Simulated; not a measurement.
# SiO3, HSE06: a self-consistent calculation at fixed positions

Program: an electronic-structure code (development build), plane waves with its own PAW datasets. The system is an isolated atom, molecule or cluster in a periodic box.

## Input

Lengths are in Å, energies in eV and positions fractional. Keys for the starting density, mixing and convergence are left out.

```yaml
crystal:
  lattice:
    - [8.574867, 0.0, 0.0]
    - [0.0, 10.70303, 0.0]
    - [0.0, 0.0, 10.742409]
  atoms:
    - { symbol: Si, position: [0.506582852, 0.481493508, 0.484830552] }
    - { symbol: O, position: [0.510710615, 0.4402788, 0.615544945] }
    - { symbol: O, position: [0.518363016, 0.385869554, 0.384455055] }
    - { symbol: O, position: [0.481636984, 0.614130446, 0.452422338] }
kpoints:
  mp_grid: { grid: [1, 1, 1], shift: [0, 0, 0] }
magnetization:
  spin_polarized: false
scf:
  occupations: { method: methfessel_paxton, width: 0.2 }
hamiltonian:
  pseudopotentials: { kind: paw }
  xc: hse06
basis:
  ecutwfc: 420
```

## Result

- Free energy: -2330.8573 eV per cell, -582.7143 eV per atom (its zero depends on the PAW datasets)
- Valence electrons: 22
- k-points at the start of the run: 1
- Spin: not polarised

Electrons near each atom are the smooth valence density's integral over a sphere (radii in Å: Si 1.40, O 0.95). The spheres may overlap, only waves up to 11 Å⁻¹ are summed, and the values aren't ionic charges.

| Atom | Electrons |
|---|---|
| Si 1 | 8.23 |
| O 2 | 5.68 |
| O 3 | 5.65 |
| O 4 | 5.67 |

Long-wave Fourier components of the smooth valence density, as its integral over the cell times exp(-iG·r), in electrons:

| h k l | d, Å | Re | Im |
|---|---|---|---|
| 0 0 1 | 10.742 | -17.8 | -2.07 |
| 0 1 0 | 10.703 | -17.7 | -2.57 |
| 1 0 0 | 8.575 | -20.7 | 0.51 |
| 0 1 1 | 7.582 | 14.3 | 1.94 |
| 0 1 -1 | 7.582 | 14.3 | 0.25 |
| 1 0 1 | 6.702 | 16.7 | 1.68 |
| 1 0 -1 | 6.702 | 16.7 | -2.17 |
| 1 1 0 | 6.692 | 17.7 | 1.96 |
| 1 -1 0 | 6.692 | 15.6 | -2.88 |
| 1 1 1 | 5.680 | -14.2 | -1.88 |
| 1 1 -1 | 5.680 | -14.3 | 0.32 |
| 1 -1 1 | 5.680 | -12.5 | 0.82 |
| 1 -1 -1 | 5.680 | -12.6 | 1.72 |
| 0 0 2 | 5.371 | 8.02 | 3.59 |

This state isn't known to be the ground state.
